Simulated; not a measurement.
# Rh2B2Nd, r2SCAN: a self-consistent calculation at fixed positions

Program: an electronic-structure code (development build), plane waves with its own PAW datasets. The cell is a known structure type with other elements put in, at an estimated volume. It was generated, and needn't be a real material.

## Input

Lengths are in Å, energies in eV and positions fractional. Keys for the starting density, mixing and convergence are left out.

```yaml
crystal:
  lattice:
    - [0.0, 3.936265, 0.0]
    - [3.936265, 0.0, 0.0]
    - [1.968132, 1.968132, -4.576923]
  atoms:
    - { symbol: Rh, position: [0.75, 0.25, 0.5] }
    - { symbol: Rh, position: [0.25, 0.75, 0.5] }
    - { symbol: B, position: [0.38, 0.38, 0.24] }
    - { symbol: B, position: [0.62, 0.62, 0.76] }
    - { symbol: Nd, position: [0.0, 0.0, 0.0] }
kpoints:
  mp_grid: { grid: [5, 5, 4], shift: [0.0, 0.0, 0.0] }
magnetization:
  spin_polarized: false
scf:
  occupations: { method: fermi_dirac }
  lower_state_search: standard
hamiltonian:
  pseudopotentials: { kind: paw }
  xc: r2scan
basis:
  ecutwfc: 500
```

## Result

- Free energy: -20489.2470 eV per cell, -4097.8494 eV per atom (its zero depends on the PAW datasets)
- Energy extrapolated to zero smearing: -20489.0885 eV per cell
- Valence electrons: 54
- k-points at the start of the run: 33
- Spin: not polarised

Electrons near each atom are the smooth valence density's integral over a sphere (radii in Å: Rh 1.40, B 1.15, Nd 1.40). The spheres may overlap, only waves up to 11 Å⁻¹ are summed, and the values aren't ionic charges.

| Atom | Electrons |
|---|---|
| Rh 1 | 16.51 |
| Rh 2 | 16.51 |
| B 3 | 2.66 |
| B 4 | 2.66 |
| Nd 5 | 11.58 |

Long-wave Fourier components of the smooth valence density, as its integral over the cell times exp(-iG·r), in electrons:

| h k l | d, Å | Re | Im |
|---|---|---|---|
| 0 0 1 | 4.577 | -17.6 | 0.00 |
| 0 1 0 | 3.616 | 5.51 | 0.00 |
| 1 0 0 | 3.616 | 5.51 | 0.00 |
| 0 1 1 | 3.616 | 5.51 | 0.00 |
| 1 0 1 | 3.616 | 5.51 | 0.00 |
| 1 1 1 | 2.783 | -11.8 | 0.00 |
| 1 -1 0 | 2.783 | -11.8 | 0.00 |
| 0 1 2 | 2.412 | 5.72 | 0.00 |
| 0 1 -1 | 2.412 | 5.72 | 0.00 |
| 1 0 2 | 2.412 | 5.72 | 0.00 |
| 1 0 -1 | 2.412 | 5.72 | 0.00 |
| 1 1 0 | 2.378 | 21.5 | 0.00 |
| 1 1 2 | 2.378 | 21.5 | 0.00 |
| 1 -1 1 | 2.378 | 21.5 | 0.00 |

This state isn't known to be the ground state.
